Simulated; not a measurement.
# F6Cs2MnK, r2SCAN: a self-consistent calculation at fixed positions

Program: an electronic-structure code (development build), plane waves with its own PAW datasets. The cell is strained, with displaced atoms. It was generated, and needn't be a real material.

## Input

Lengths are in Å, energies in eV and positions fractional. Keys for the starting density, mixing and convergence are left out.

```yaml
crystal:
  lattice:
    - [-0.036666, 5.965841, -0.038347]
    - [5.908586, -0.036666, -0.048488]
    - [2.971503, 2.992697, -4.457612]
  atoms:
    - { symbol: F, position: [0.220005, 0.216016, 0.547843] }
    - { symbol: F, position: [0.769717, 0.778509, 0.452996] }
    - { symbol: F, position: [0.209961, 0.224986, 0.003006] }
    - { symbol: F, position: [0.218448, 0.793754, 0.982752] }
    - { symbol: F, position: [0.787129, 0.787908, 0.004475] }
    - { symbol: F, position: [0.80269, 0.206425, 0.990715] }
    - { symbol: Cs, position: [0.243332, 0.755014, 0.500052] }
    - { symbol: Cs, position: [0.746911, 0.245326, 0.505818] }
    - { symbol: Mn, position: [0.995567, 0.994877, 0.991682] }
    - { symbol: K, position: [0.498899, 0.506099, 0.009267] }
kpoints:
  mp_grid: { grid: [4, 4, 4], shift: [0.0, 0.5, 0.5] }
magnetization:
  spin_polarized: false
scf:
  occupations: { method: fermi_dirac }
  lower_state_search: "off"
hamiltonian:
  pseudopotentials: { kind: paw }
  xc: r2scan
basis:
  ecutwfc: 500
```

## Result

- Free energy: -21686.1445 eV per cell, -2168.6144 eV per atom (its zero depends on the PAW datasets)
- Energy extrapolated to zero smearing: -21685.9734 eV per cell
- Valence electrons: 84
- k-points at the start of the run: 32
- Spin: not polarised

Electrons near each atom are the smooth valence density's integral over a sphere (radii in Å: F 0.96, Cs 1.40, Mn 1.40, K 1.40). The spheres may overlap, only waves up to 11 Å⁻¹ are summed, and the values aren't ionic charges.

| Atom | Electrons |
|---|---|
| F 1 | 6.76 |
| F 2 | 6.74 |
| F 3 | 6.77 |
| F 4 | 6.80 |
| F 5 | 6.86 |
| F 6 | 6.83 |
| Cs 7 | 6.73 |
| Cs 8 | 6.73 |
| Mn 9 | 16.76 |
| K 10 | 8.00 |

Long-wave Fourier components of the smooth valence density, as its integral over the cell times exp(-iG·r), in electrons:

| h k l | d, Å | Re | Im |
|---|---|---|---|
| 1 0 1 | 4.972 | 14.0 | 1.34 |
| 0 1 1 | 4.947 | 12.6 | 1.79 |
| 1 0 0 | 4.913 | 14.3 | 0.11 |
| 0 1 0 | 4.873 | 14.6 | 0.58 |
| 0 0 1 | 4.413 | 21.4 | 1.24 |
| 1 -1 0 | 4.224 | 22.9 | 1.45 |
| 1 1 1 | 4.171 | 22.2 | 2.05 |
| 1 1 2 | 3.063 | 11.7 | 2.31 |
| 1 -1 -1 | 3.055 | 12.3 | 2.32 |
| 1 -1 1 | 3.048 | 12.8 | 0.50 |
| 1 1 0 | 3.001 | 11.9 | -0.32 |
| 2 0 1 | 2.983 | 13.0 | 2.31 |
| 0 2 1 | 2.954 | 12.2 | 1.01 |
| 1 0 2 | 2.652 | 6.48 | 1.84 |

This state isn't known to be the ground state.
